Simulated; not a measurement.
# As6La6, PBE: a self-consistent calculation at fixed positions

Program: an electronic-structure code (development build), plane waves with its own PAW datasets. The cell is a slab in vacuum. It was generated, and needn't be a real material.

## Input

Lengths are in Å, energies in eV and positions fractional. Keys for the starting density, mixing and convergence are left out.

```yaml
crystal:
  lattice:
    - [4.412679, 0.0, 0.0]
    - [-2.18084, -3.702975, 0.0]
    - [0.0, 0.0, 37.03565115]
  atoms:
    - { symbol: As, position: [0.703582, 0.226418, 0.27865194] }
    - { symbol: As, position: [0.383468, 0.568234, 0.38235694] }
    - { symbol: As, position: [0.970131, 0.905465, 0.48229731] }
    - { symbol: As, position: [0.5901, 0.242482, 0.57916962] }
    - { symbol: As, position: [0.187938, 0.543123, 0.67360765] }
    - { symbol: As, position: [0.912663, 0.840353, 0.76299367] }
    - { symbol: La, position: [0.414473, 0.561435, 0.23700634] }
    - { symbol: La, position: [0.945124, 0.902821, 0.3321335] }
    - { symbol: La, position: [0.724011, 0.265119, 0.42564028] }
    - { symbol: La, position: [0.292891, 0.539756, 0.51666899] }
    - { symbol: La, position: [0.900236, 0.898633, 0.61973608] }
    - { symbol: La, position: [0.558384, 0.201106, 0.70640274] }
kpoints:
  mp_grid: { grid: [5, 5, 1], shift: [0.0, 0.0, 0.0] }
magnetization:
  spin_polarized: false
scf:
  occupations: { method: fermi_dirac }
hamiltonian:
  pseudopotentials: { kind: paw }
  xc: pbe
basis:
  ecutwfc: 420
```

## Result

- Free energy: -66649.4710 eV per cell, -5554.1226 eV per atom (its zero depends on the PAW datasets)
- Energy extrapolated to zero smearing: -66649.3124 eV per cell
- Valence electrons: 156
- k-points at the start of the run: 13
- Spin: not polarised

Electrons near each atom are the smooth valence density's integral over a sphere (radii in Å: As 1.40, La 1.40). The spheres may overlap, only waves up to 11 Å⁻¹ are summed, and the values aren't ionic charges.

| Atom | Electrons |
|---|---|
| As 1 | 14.21 |
| As 2 | 14.23 |
| As 3 | 14.32 |
| As 4 | 14.15 |
| As 5 | 14.34 |
| As 6 | 13.64 |
| La 7 | 8.21 |
| La 8 | 8.20 |
| La 9 | 8.20 |
| La 10 | 8.26 |
| La 11 | 8.23 |
| La 12 | 8.32 |

Long-wave Fourier components of the smooth valence density, as its integral over the cell times exp(-iG·r), in electrons:

| h k l | d, Å | Re | Im |
|---|---|---|---|
| 0 0 1 | 37.036 | -83.4 | 2.72 |
| 0 0 2 | 18.518 | -20.7 | -1.25 |
| 0 0 3 | 12.345 | 22.6 | -1.22 |
| 0 0 4 | 9.259 | 17.8 | 2.19 |
| 0 0 5 | 7.407 | -8.12 | -3.86 |
| 0 0 6 | 6.173 | -12.9 | 2.30 |
| 0 0 7 | 5.291 | -2.52 | 6.00 |
| 0 0 8 | 4.630 | 16.5 | -5.22 |
| 0 0 9 | 4.115 | -7.72 | -17.5 |
| 1 0 0 | 3.802 | 1.28 | 11.5 |
| 1 0 1 | 3.782 | 4.74 | 13.2 |
| 1 0 -1 | 3.782 | -3.88 | -17.4 |
| 1 -1 0 | 3.779 | 5.79 | 1.72 |
| 1 -1 1 | 3.760 | 9.64 | 1.31 |

This state isn't known to be the ground state.
